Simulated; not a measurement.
# C5NPH14, r2SCAN: a self-consistent calculation at fixed positions

Program: an electronic-structure code (development build), plane waves with its own PAW datasets. The system is an isolated atom, molecule or cluster in a periodic box.

## Input

Lengths are in Å, energies in eV and positions fractional. Keys for the starting density, mixing and convergence are left out.

```yaml
crystal:
  lattice:
    - [16.790337, 0.0, 0.0]
    - [0.0, 15.729753, 0.0]
    - [0.0, 0.0, 14.69883]
  atoms:
    - { symbol: C, position: [0.58989931, 0.527267325, 0.524452622] }
    - { symbol: C, position: [0.628099483, 0.573057931, 0.44529059] }
    - { symbol: "N", position: [0.552027871, 0.446920675, 0.48594353] }
    - { symbol: C, position: [0.52870931, 0.389297925, 0.569345026] }
    - { symbol: C, position: [0.479517981, 0.46612902, 0.435101067] }
    - { symbol: P, position: [0.395428316, 0.498281325, 0.493679567] }
    - { symbol: C, position: [0.393559738, 0.609593833, 0.44632816] }
    - { symbol: H, position: [0.540655386, 0.569191593, 0.548067163] }
    - { symbol: H, position: [0.628354353, 0.516030715, 0.580556219] }
    - { symbol: H, position: [0.663305101, 0.520040007, 0.403401614] }
    - { symbol: H, position: [0.671711886, 0.619987355, 0.4713717] }
    - { symbol: H, position: [0.585485524, 0.603087445, 0.402139168] }
    - { symbol: H, position: [0.511796154, 0.431979117, 0.624999535] }
    - { symbol: H, position: [0.585118128, 0.368447719, 0.589433917] }
    - { symbol: H, position: [0.487525094, 0.350423042, 0.545841527] }
    - { symbol: H, position: [0.468105356, 0.405269351, 0.389670576] }
    - { symbol: H, position: [0.497157261, 0.507596368, 0.385893086] }
    - { symbol: H, position: [0.429435052, 0.519571335, 0.568241189] }
    - { symbol: H, position: [0.328288114, 0.628507108, 0.453582454] }
    - { symbol: H, position: [0.438729652, 0.649576958, 0.48234333] }
    - { symbol: H, position: [0.406215009, 0.604626325, 0.375000465] }
kpoints:
  mp_grid: { grid: [1, 1, 1], shift: [0.0, 0.0, 0.0] }
magnetization:
  spin_polarized: false
scf:
  occupations: { method: fermi_dirac }
  lower_state_search: "off"
hamiltonian:
  pseudopotentials: { kind: paw }
  xc: r2scan
basis:
  ecutwfc: 500
```

## Result

- Free energy: -2625.7433 eV per cell, -125.0354 eV per atom (its zero depends on the PAW datasets)
- Energy extrapolated to zero smearing: -2625.7433 eV per cell
- Valence electrons: 44
- k-points at the start of the run: 1
- Spin: not polarised

Electrons near each atom are the smooth valence density's integral over a sphere (radii in Å: C 1.06, N 1.02, P 1.39, H 0.66). The spheres may overlap, only waves up to 11 Å⁻¹ are summed, and the values aren't ionic charges.

| Atom | Electrons |
|---|---|
| C 1 | 4.67 |
| C 2 | 4.57 |
| N 3 | 5.34 |
| C 4 | 4.71 |
| C 5 | 4.77 |
| P 6 | 5.56 |
| C 7 | 4.44 |
| H 8 | 0.87 |
| H 9 | 0.92 |
| H 10 | 0.77 |
| H 11 | 0.86 |
| H 12 | 0.91 |
| H 13 | 0.88 |
| H 14 | 0.94 |
| H 15 | 1.02 |
| H 16 | 0.79 |
| H 17 | 0.99 |
| H 18 | 0.88 |
| H 19 | 0.82 |
| H 20 | 0.84 |
| H 21 | 0.90 |

Long-wave Fourier components of the smooth valence density, as its integral over the cell times exp(-iG·r), in electrons:

| h k l | d, Å | Re | Im |
|---|---|---|---|
| 1 0 0 | 16.790 | -36.7 | 2.54 |
| 0 1 0 | 15.730 | -38.0 | 1.51 |
| 0 0 1 | 14.699 | -39.9 | -3.57 |
| 1 1 0 | 11.479 | 32.8 | -2.16 |
| 1 -1 0 | 11.479 | 30.6 | -3.05 |
| 1 0 1 | 11.060 | 32.2 | 0.10 |
| 1 0 -1 | 11.060 | 34.2 | -4.72 |
| 0 1 1 | 10.740 | 37.9 | 1.70 |
| 0 1 -1 | 10.740 | 31.1 | -4.74 |
| 1 1 1 | 9.047 | -31.8 | -0.04 |
| 1 1 -1 | 9.047 | -27.7 | 4.24 |
| 1 -1 1 | 9.047 | -24.5 | 0.23 |
| 1 -1 -1 | 9.047 | -31.1 | 5.06 |
| 2 0 0 | 8.395 | 19.7 | -3.75 |

This state isn't known to be the ground state.
